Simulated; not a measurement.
# As2Ag2PtV3, r2SCAN: a self-consistent calculation at fixed positions

Program: an electronic-structure code (development build), plane waves with its own PAW datasets. The cell is a stack of two films. It was generated, and needn't be a real material.

## Input

Lengths are in Å, energies in eV and positions fractional. Keys for the starting density, mixing and convergence are left out.

```yaml
crystal:
  lattice:
    - [3.599731, 0.038871, -0.021318]
    - [-0.038871, -3.757979, 0.029348]
    - [-0.061507, -0.084675, 10.555435]
  atoms:
    - { symbol: As, position: [0.058577, 0.281108, 0.209547], spin: 0.0 }
    - { symbol: As, position: [0.056306, 0.327685, 0.472779], spin: 0.0 }
    - { symbol: Ag, position: [0.573319, 0.811945, 0.0701], spin: 0.0 }
    - { symbol: Ag, position: [0.59883, 0.818076, 0.337879], spin: 0.0 }
    - { symbol: Pt, position: [0.553906, 0.428336, 0.902842], spin: 0.0 }
    - { symbol: V, position: [0.546203, 0.894973, 0.676505], spin: 2.0 }
    - { symbol: V, position: [0.066119, 0.922766, 0.889209], spin: -2.0 }
    - { symbol: V, position: [0.059145, 0.429922, 0.670524], spin: 2.0 }
kpoints:
  mp_grid: { grid: [5, 5, 2], shift: [0.5, 0.0, 0.5] }
magnetization:
  spin_polarized: true
scf:
  occupations: { method: fermi_dirac, width: 0.0192 }
hamiltonian:
  pseudopotentials: { kind: paw }
  xc: r2scan
basis:
  ecutwfc: 500
```

## Result

- Free energy: -46221.3325 eV per cell, -5777.6666 eV per atom (its zero depends on the PAW datasets)
- Energy extrapolated to zero smearing: -46221.3291 eV per cell
- Valence electrons: 125
- k-points at the start of the run: 25
- Spin: collinear
- Total spin moment of the cell: about -1.6 μB

Electrons near each atom are the smooth valence density's integral over a sphere (radii in Å: As 1.40, Ag 1.40, Pt 1.40, V 1.40). The spheres may overlap, only waves up to 11 Å⁻¹ are summed, and the values aren't ionic charges. The spin moments are the program's own, from other spheres that don't overlap.

| Atom | Electrons | Spin moment, μB |
|---|---|---|
| As 1 | 13.81 | -0.03 |
| As 2 | 14.21 | 0.00 |
| Ag 3 | 18.41 | -0.03 |
| Ag 4 | 17.99 | 0.00 |
| Pt 5 | 17.29 | -0.06 |
| V 6 | 12.05 | 1.75 |
| V 7 | 12.20 | -1.87 |
| V 8 | 12.49 | -1.11 |

Long-wave Fourier components of the smooth valence density, as its integral over the cell times exp(-iG·r), in electrons:

| h k l | d, Å | Re | Im |
|---|---|---|---|
| 0 0 1 | 10.554 | 8.52 | 0.16 |
| 0 0 2 | 5.277 | -1.55 | 7.03 |
| 0 1 0 | 3.757 | -0.43 | 5.93 |
| 1 0 0 | 3.599 | -6.80 | 6.29 |
| 0 1 1 | 3.557 | 7.20 | 4.01 |
| 0 1 -1 | 3.522 | 1.30 | 16.4 |
| 0 0 3 | 3.518 | 10.7 | 5.41 |
| 1 0 -1 | 3.418 | -21.7 | 3.33 |
| 1 0 1 | 3.394 | -10.4 | 6.68 |
| 0 1 2 | 3.083 | -5.61 | -0.19 |
| 0 1 -2 | 3.038 | -2.73 | 0.77 |
| 1 0 -2 | 2.989 | 0.23 | 5.24 |
| 1 0 2 | 2.958 | -6.89 | -3.24 |
| 0 0 4 | 2.639 | -16.4 | 16.0 |

This state isn't known to be the ground state.
